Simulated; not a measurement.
# Zn2Ga4O8, r2SCAN: a self-consistent calculation at fixed positions

Program: an electronic-structure code (development build), plane waves with its own PAW datasets. The cell is a known structure type with other elements put in, at an estimated volume. It was generated, and needn't be a real material.

## Input

Lengths are in Å, energies in eV and positions fractional. Keys for the starting density, mixing and convergence are left out.

```yaml
crystal:
  lattice:
    - [0.0, 4.357778, 4.357778]
    - [4.357778, 0.0, 4.357778]
    - [4.357778, 4.357778, 0.0]
  atoms:
    - { symbol: Zn, position: [0.0, 0.0, 0.0] }
    - { symbol: Zn, position: [0.25, 0.25, 0.25] }
    - { symbol: Ga, position: [0.625, 0.625, 0.625] }
    - { symbol: Ga, position: [0.125, 0.625, 0.625] }
    - { symbol: Ga, position: [0.625, 0.625, 0.125] }
    - { symbol: Ga, position: [0.625, 0.125, 0.625] }
    - { symbol: O, position: [0.375, 0.375, 0.375] }
    - { symbol: O, position: [0.375, 0.875, 0.875] }
    - { symbol: O, position: [0.375, 0.375, 0.875] }
    - { symbol: O, position: [0.875, 0.375, 0.875] }
    - { symbol: O, position: [0.875, 0.375, 0.375] }
    - { symbol: O, position: [0.875, 0.875, 0.875] }
    - { symbol: O, position: [0.375, 0.875, 0.375] }
    - { symbol: O, position: [0.875, 0.875, 0.375] }
kpoints:
  mp_grid: { grid: [4, 4, 4], shift: [0.0, 0.0, 0.0] }
magnetization:
  spin_polarized: false
scf:
  occupations: { method: cold, width: 0.0179 }
  lower_state_search: "off"
hamiltonian:
  pseudopotentials: { kind: paw }
  xc: r2scan
basis:
  ecutwfc: 500
```

## Result

- Free energy: -26363.5479 eV per cell, -1883.1106 eV per atom (its zero depends on the PAW datasets)
- Energy extrapolated to zero smearing: -26363.5479 eV per cell
- Valence electrons: 124
- k-points at the start of the run: 8
- Spin: not polarised

Electrons near each atom are the smooth valence density's integral over a sphere (radii in Å: Zn 1.40, Ga 1.40, O 0.95). The spheres may overlap, only waves up to 11 Å⁻¹ are summed, and the values aren't ionic charges.

| Atom | Electrons |
|---|---|
| Zn 1 | 12.27 |
| Zn 2 | 12.27 |
| Ga 3 | 11.90 |
| Ga 4 | 11.90 |
| Ga 5 | 11.90 |
| Ga 6 | 11.90 |
| O 7 | 5.70 |
| O 8 | 5.70 |
| O 9 | 5.70 |
| O 10 | 5.70 |
| O 11 | 5.70 |
| O 12 | 5.70 |
| O 13 | 5.70 |
| O 14 | 5.70 |

Long-wave Fourier components of the smooth valence density, as its integral over the cell times exp(-iG·r), in electrons:

| h k l | d, Å | Re | Im |
|---|---|---|---|
| 0 0 1 | 5.032 | -5.24 | 5.24 |
| 0 1 0 | 5.032 | -5.24 | 5.24 |
| 1 0 0 | 5.032 | -5.24 | 5.24 |
| 1 1 1 | 5.032 | -5.24 | -5.24 |
| 0 1 -1 | 3.081 | 16.9 | 0.00 |
| 1 0 -1 | 3.081 | 16.9 | 0.00 |
| 1 1 2 | 3.081 | 16.9 | 0.00 |
| 1 2 1 | 3.081 | 16.9 | 0.00 |
| 1 -1 0 | 3.081 | 16.9 | 0.00 |
| 2 1 1 | 3.081 | 16.9 | 0.00 |
| 0 1 2 | 2.628 | 19.6 | 19.6 |
| 0 2 1 | 2.628 | 19.6 | 19.6 |
| 1 0 2 | 2.628 | 19.6 | 19.6 |
| 1 1 -1 | 2.628 | 19.6 | -19.6 |

This state isn't known to be the ground state.
